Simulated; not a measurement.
# Si2CeCo2, r2SCAN: a self-consistent calculation at fixed positions

Program: an electronic-structure code (development build), plane waves with its own PAW datasets. The cell is strained, with displaced atoms. It was generated, and needn't be a real material.

## Input

Lengths are in Å, energies in eV and positions fractional. Keys for the starting density, mixing and convergence are left out.

```yaml
crystal:
  lattice:
    - [0.006853, 3.921655, 0.003472]
    - [3.917898, 0.006853, 0.002012]
    - [1.959891, 1.959967, -4.82322]
  atoms:
    - { symbol: Si, position: [0.384075, 0.390845, 0.23483] }
    - { symbol: Si, position: [0.612485, 0.623054, 0.765617] }
    - { symbol: Ce, position: [0.994737, 0.003322, 0.999011] }
    - { symbol: Co, position: [0.747517, 0.240324, 0.502147] }
    - { symbol: Co, position: [0.263416, 0.741927, 0.497033] }
kpoints:
  mp_grid: { grid: [5, 5, 4], shift: [0.5, 0.0, 0.5] }
magnetization:
  spin_polarized: false
scf:
  occupations: { method: fermi_dirac }
  lower_state_search: standard
hamiltonian:
  pseudopotentials: { kind: paw }
  xc: r2scan
basis:
  ecutwfc: 500
```

## Result

- Free energy: -18134.0488 eV per cell, -3626.8098 eV per atom (its zero depends on the PAW datasets)
- Energy extrapolated to zero smearing: -18133.9734 eV per cell
- Valence electrons: 54
- k-points at the start of the run: 50
- Spin: not polarised

Electrons near each atom are the smooth valence density's integral over a sphere (radii in Å: Si 1.40, Ce 1.40, Co 1.39). The spheres may overlap, only waves up to 11 Å⁻¹ are summed, and the values aren't ionic charges.

| Atom | Electrons |
|---|---|
| Si 1 | 3.92 |
| Si 2 | 3.92 |
| Ce 3 | 9.44 |
| Co 4 | 17.03 |
| Co 5 | 17.03 |

Long-wave Fourier components of the smooth valence density, as its integral over the cell times exp(-iG·r), in electrons:

| h k l | d, Å | Re | Im |
|---|---|---|---|
| 0 0 1 | 4.826 | -21.5 | -0.03 |
| 1 0 0 | 3.635 | 2.06 | 0.22 |
| 0 1 0 | 3.631 | 3.62 | 0.00 |
| 1 0 1 | 3.631 | 4.48 | 0.19 |
| 0 1 1 | 3.629 | 3.82 | 0.05 |
| 1 1 1 | 2.776 | -18.7 | -0.58 |
| 1 -1 0 | 2.767 | -18.6 | 2.51 |
| 1 0 -1 | 2.490 | 5.13 | 0.04 |
| 0 1 -1 | 2.488 | 3.15 | -0.14 |
| 1 0 2 | 2.485 | 3.24 | 0.16 |
| 0 1 2 | 2.485 | 3.02 | -0.10 |
| 0 0 2 | 2.413 | 23.9 | 0.15 |
| 1 1 0 | 2.409 | 24.9 | 0.51 |
| 1 1 2 | 2.405 | 24.9 | 0.66 |

This state isn't known to be the ground state.
